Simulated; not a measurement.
# K4Hg2O4, r2SCAN: a self-consistent calculation at fixed positions

Program: an electronic-structure code (development build), plane waves with its own PAW datasets. The cell is strained, with displaced atoms. It was generated, and needn't be a real material.

## Input

Lengths are in Å, energies in eV and positions fractional. Keys for the starting density, mixing and convergence are left out.

```yaml
crystal:
  lattice:
    - [0.159356, 7.980024, -0.0526]
    - [3.79055, 0.079678, 0.037224]
    - [1.869346, 2.081312, -6.976641]
  atoms:
    - { symbol: K, position: [0.156525, 0.314221, 0.326787] }
    - { symbol: K, position: [0.644067, 0.352494, 0.324272] }
    - { symbol: K, position: [0.331613, 0.702581, 0.667751] }
    - { symbol: K, position: [0.820159, 0.685862, 0.674031] }
    - { symbol: Hg, position: [0.007621, 0.00676, 0.996959] }
    - { symbol: Hg, position: [0.50029, 0.989176, 0.008693] }
    - { symbol: O, position: [0.070239, 0.16253, 0.712454] }
    - { symbol: O, position: [0.570583, 0.101829, 0.728318] }
    - { symbol: O, position: [0.437568, 0.85934, 0.271635] }
    - { symbol: O, position: [0.933777, 0.855888, 0.280622] }
kpoints:
  mp_grid: { grid: [3, 5, 3], shift: [0.0, 0.5, 0.5] }
magnetization:
  spin_polarized: false
scf:
  occupations: { method: fermi_dirac }
  lower_state_search: "off"
hamiltonian:
  pseudopotentials: { kind: paw }
  xc: r2scan
basis:
  ecutwfc: 500
```

## Result

- Free energy: -36100.9240 eV per cell, -3610.0924 eV per atom (its zero depends on the PAW datasets)
- Energy extrapolated to zero smearing: -36100.9240 eV per cell
- Valence electrons: 100
- k-points at the start of the run: 23
- Spin: not polarised

Electrons near each atom are the smooth valence density's integral over a sphere (radii in Å: K 1.40, Hg 1.40, O 0.95). The spheres may overlap, only waves up to 11 Å⁻¹ are summed, and the values aren't ionic charges.

| Atom | Electrons |
|---|---|
| K 1 | 7.88 |
| K 2 | 7.88 |
| K 3 | 7.88 |
| K 4 | 7.89 |
| Hg 5 | 18.85 |
| Hg 6 | 19.13 |
| O 7 | 5.60 |
| O 8 | 5.64 |
| O 9 | 5.74 |
| O 10 | 5.60 |

Long-wave Fourier components of the smooth valence density, as the integral over the cell of the density times exp(-iG·r), in electrons:

| h k l | d, Å | Re | Im |
|---|---|---|---|
| 1 0 0 | 7.640 | -1.05 | -0.80 |
| 0 0 1 | 6.981 | 17.3 | -0.82 |
| 1 0 1 | 6.098 | -0.85 | 1.01 |
| 1 0 -1 | 4.545 | 0.17 | -1.58 |
| 2 0 1 | 3.848 | 28.5 | -4.63 |
| 2 0 0 | 3.820 | 32.3 | -3.62 |
| 0 1 0 | 3.674 | 31.9 | 1.85 |
| 0 1 1 | 3.638 | 27.2 | 1.34 |
| 1 0 2 | 3.587 | 0.57 | 0.60 |
| 0 0 2 | 3.490 | -4.30 | -1.67 |
| 1 1 1 | 3.446 | 0.53 | -1.83 |
| 1 -1 0 | 3.353 | 0.79 | 1.74 |
| 1 1 0 | 3.270 | -2.00 | -4.38 |
| 1 -1 -1 | 3.144 | 0.96 | 1.78 |

This state isn't known to be the ground state.
